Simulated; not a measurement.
# Rh, a composed functional: a self-consistent calculation at fixed positions

Program: an electronic-structure code (development build), plane waves with its own PAW datasets. The system is an isolated atom, molecule or cluster in a periodic box.

## Input

Lengths are in Å, energies in eV and positions fractional. Keys for the starting density, mixing and convergence are left out.

```yaml
crystal:
  lattice:
    - [8.6973, 0.0, 0.0]
    - [0.0, 8.555906, 0.0]
    - [0.0, 0.0, 8.720217]
  atoms:
    - { symbol: Rh, position: [0.5, 0.5, 0.5], spin: 3.0 }
kpoints:
  mp_grid: { grid: [1, 1, 1], shift: [0.0, 0.0, 0.0] }
magnetization:
  spin_polarized: true
scf:
  occupations: { method: gaussian, width: 0.0124 }
hamiltonian:
  pseudopotentials: { kind: paw }
  xc: { exchange: r2scan, correlation: pbe }
basis:
  ecutwfc: 500
```

## Result

- Free energy: -6409.1883 eV per cell, -6409.1883 eV per atom (its zero depends on the PAW datasets)
- Energy extrapolated to zero smearing: -6409.1883 eV per cell
- Valence electrons: 17
- k-points at the start of the run: 1 (the crystal's symmetry wasn't imposed)
- Spin: collinear
- Total spin moment of the cell: about 3.0 μB

Electrons near each atom are the smooth valence density's integral over a sphere (radii in Å: Rh 1.40). The spheres may overlap, only waves up to 11 Å⁻¹ are summed, and the values aren't ionic charges. The spin moments are the program's own, from other spheres that don't overlap.

| Atom | Electrons | Spin moment, μB |
|---|---|---|
| Rh 1 | 15.61 | 2.99 |

Long-wave Fourier components of the smooth valence density, as its integral over the cell times exp(-iG·r), in electrons:

| h k l | d, Å | Re | Im |
|---|---|---|---|
| 0 0 1 | 8.720 | -15.9 | 0.00 |
| 1 0 0 | 8.697 | -15.9 | 0.00 |
| 0 1 0 | 8.556 | -15.9 | 0.00 |
| 1 0 1 | 6.158 | 15.0 | 0.00 |
| 1 0 -1 | 6.158 | 15.0 | 0.00 |
| 0 1 1 | 6.107 | 15.0 | 0.00 |
| 0 1 -1 | 6.107 | 15.0 | 0.00 |
| 1 1 0 | 6.099 | 15.0 | 0.00 |
| 1 -1 0 | 6.099 | 15.0 | 0.00 |
| 1 1 1 | 4.998 | -14.1 | 0.00 |
| 1 1 -1 | 4.998 | -14.1 | 0.00 |
| 1 -1 1 | 4.998 | -14.1 | 0.00 |
| 1 -1 -1 | 4.998 | -14.1 | 0.00 |
| 0 0 2 | 4.360 | 13.4 | 0.00 |

This state isn't known to be the ground state.
